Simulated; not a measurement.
# Sc3SnB, r2SCAN: a self-consistent calculation at fixed positions

Program: an electronic-structure code (development build), plane waves with its own PAW datasets. The cell is strained, with displaced atoms. It was generated, and needn't be a real material.

## Input

Lengths are in Å, energies in eV and positions fractional. Keys for the starting density, mixing and convergence are left out.

```yaml
crystal:
  lattice:
    - [4.640774, -0.044328, -0.032255]
    - [-0.044328, 4.72651, 0.028119]
    - [-0.032255, 0.028119, 4.427211]
  atoms:
    - { symbol: Sc, position: [0.029622, 0.517382, 0.499675] }
    - { symbol: Sc, position: [0.484889, 0.985745, 0.477746] }
    - { symbol: Sc, position: [0.46988, 0.502425, 0.980522] }
    - { symbol: Sn, position: [0.971615, 0.961211, 0.046165] }
    - { symbol: B, position: [0.549683, 0.51572, 0.508679] }
kpoints:
  mp_grid: { grid: [4, 4, 4], shift: [0.5, 0.0, 0.0] }
magnetization:
  spin_polarized: false
scf:
  occupations: { method: fermi_dirac }
  lower_state_search: "off"
hamiltonian:
  pseudopotentials: { kind: paw }
  xc: r2scan
basis:
  ecutwfc: 500
```

## Result

- Free energy: -12619.5131 eV per cell, -2523.9026 eV per atom (its zero depends on the PAW datasets)
- Energy extrapolated to zero smearing: -12619.4939 eV per cell
- Valence electrons: 50
- k-points at the start of the run: 32
- Spin: not polarised

Electrons near each atom are the smooth valence density's integral over a sphere (radii in Å: Sc 1.40, Sn 1.40, B 1.15). The spheres may overlap, only waves up to 11 Å⁻¹ are summed, and the values aren't ionic charges.

| Atom | Electrons |
|---|---|
| Sc 1 | 9.67 |
| Sc 2 | 9.60 |
| Sc 3 | 9.73 |
| Sn 4 | 12.38 |
| B 5 | 3.03 |

Long-wave Fourier components of the smooth valence density, as its integral over the cell times exp(-iG·r), in electrons:

| h k l | d, Å | Re | Im |
|---|---|---|---|
| 0 1 0 | 4.726 | -0.19 | 4.77 |
| 1 0 0 | 4.640 | 0.10 | -1.26 |
| 0 0 1 | 4.427 | -0.30 | -3.09 |
| 1 -1 0 | 3.342 | 3.77 | 0.94 |
| 1 1 0 | 3.280 | 3.31 | 4.79 |
| 0 1 1 | 3.250 | 4.01 | -3.69 |
| 1 0 -1 | 3.226 | 2.96 | 4.05 |
| 0 1 -1 | 3.211 | 2.61 | 4.85 |
| 1 0 1 | 3.181 | 3.81 | -0.87 |
| 1 -1 -1 | 2.692 | 23.0 | 1.06 |
| 1 -1 1 | 2.644 | 22.1 | 0.01 |
| 1 1 -1 | 2.637 | 20.8 | 4.01 |
| 1 1 1 | 2.634 | 22.1 | 3.28 |
| 0 2 0 | 2.363 | 21.3 | 2.37 |

This state isn't known to be the ground state.
